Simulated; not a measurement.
# Bi4Ag4Eu4, PBE: a self-consistent calculation at fixed positions

Program: an electronic-structure code (development build), plane waves with its own PAW datasets. The cell matches entry 7209318 of the Crystallography Open Database, at 1.022 times its volume per atom.

## Input

Lengths are in Å, energies in eV and positions fractional. Keys for the starting density, mixing and convergence are left out.

```yaml
crystal:
  lattice:
    - [4.91273074, 0.0, 0.0]
    - [-4.91273074, 8.50910751, 0.0]
    - [0.0, 0.0, 8.19862937]
  atoms:
    - { symbol: Bi, position: [0.3333, 0.33335, 0.25], spin: 0.0 }
    - { symbol: Bi, position: [0.3333, 0.83335, 0.25], spin: 0.0 }
    - { symbol: Bi, position: [0.6666, 0.16665, 0.75], spin: 0.0 }
    - { symbol: Bi, position: [0.6666, 0.66665, 0.75], spin: 0.0 }
    - { symbol: Ag, position: [0.3333, 0.33335, 0.75], spin: 0.0 }
    - { symbol: Ag, position: [0.3333, 0.83335, 0.75], spin: 0.0 }
    - { symbol: Ag, position: [0.6666, 0.16665, 0.25], spin: 0.0 }
    - { symbol: Ag, position: [0.6666, 0.66665, 0.25], spin: 0.0 }
    - { symbol: Eu, position: [0.0, 0.0, 0.0], spin: 7.0 }
    - { symbol: Eu, position: [0.0, 0.5, 0.0], spin: 7.0 }
    - { symbol: Eu, position: [0.0, 0.0, 0.5], spin: 7.0 }
    - { symbol: Eu, position: [0.0, 0.5, 0.5], spin: 7.0 }
kpoints:
  mp_grid: { grid: [4, 2, 3], shift: [0.0, 0.0, 0.5] }
magnetization:
  spin_polarized: true
scf:
  occupations: { method: cold, width: 0.2153 }
hamiltonian:
  pseudopotentials: { kind: paw }
  xc: pbe
basis:
  ecutwfc: 420
```

## Result

- Free energy: -115020.8833 eV per cell, -9585.0736 eV per atom (its zero depends on the PAW datasets)
- Energy extrapolated to zero smearing: -115021.0625 eV per cell
- Valence electrons: 204
- k-points at the start of the run: 14 (the crystal's symmetry wasn't imposed)
- Spin: collinear

Electrons near each atom are the smooth valence density's integral over a sphere (radii in Å: Bi 1.40, Ag 1.40, Eu 1.40). The spheres may overlap, only waves up to 11 Å⁻¹ are summed, and the values aren't ionic charges. The spin moments are the program's own, from other spheres that don't overlap.

| Atom | Electrons | Spin moment, μB |
|---|---|---|
| Bi 1 | 12.98 | -0.03 |
| Bi 2 | 12.98 | -0.03 |
| Bi 3 | 12.98 | -0.03 |
| Bi 4 | 12.98 | -0.03 |
| Ag 5 | 18.08 | 0.01 |
| Ag 6 | 18.08 | 0.01 |
| Ag 7 | 18.08 | 0.01 |
| Ag 8 | 18.08 | 0.01 |
| Eu 9 | 14.76 | 6.89 |
| Eu 10 | 14.76 | 6.89 |
| Eu 11 | 14.76 | 6.89 |
| Eu 12 | 14.76 | 6.89 |

Long-wave Fourier components of the smooth valence density, as its integral over the cell times exp(-iG·r), in electrons:

| h k l | d, Å | Re | Im |
|---|---|---|---|
| 0 2 0 | 4.255 | -2.62 | 0.00 |
| 1 0 0 | 4.255 | -2.66 | -0.02 |
| 1 -2 0 | 4.255 | -2.66 | -0.02 |
| 0 0 2 | 4.099 | -53.3 | 0.00 |
| 0 2 1 | 3.776 | -16.3 | 0.00 |
| 0 2 -1 | 3.776 | 16.3 | 0.00 |
| 1 0 1 | 3.776 | 16.3 | 0.01 |
| 1 0 -1 | 3.776 | -16.3 | -0.01 |
| 1 -2 1 | 3.776 | -16.3 | -0.01 |
| 1 -2 -1 | 3.776 | 16.3 | 0.01 |
| 0 2 2 | 2.952 | 78.7 | 0.00 |
| 0 2 -2 | 2.952 | 78.7 | 0.00 |
| 1 0 2 | 2.952 | 78.7 | 0.01 |
| 1 0 -2 | 2.952 | 78.7 | 0.01 |

This state isn't known to be the ground state.
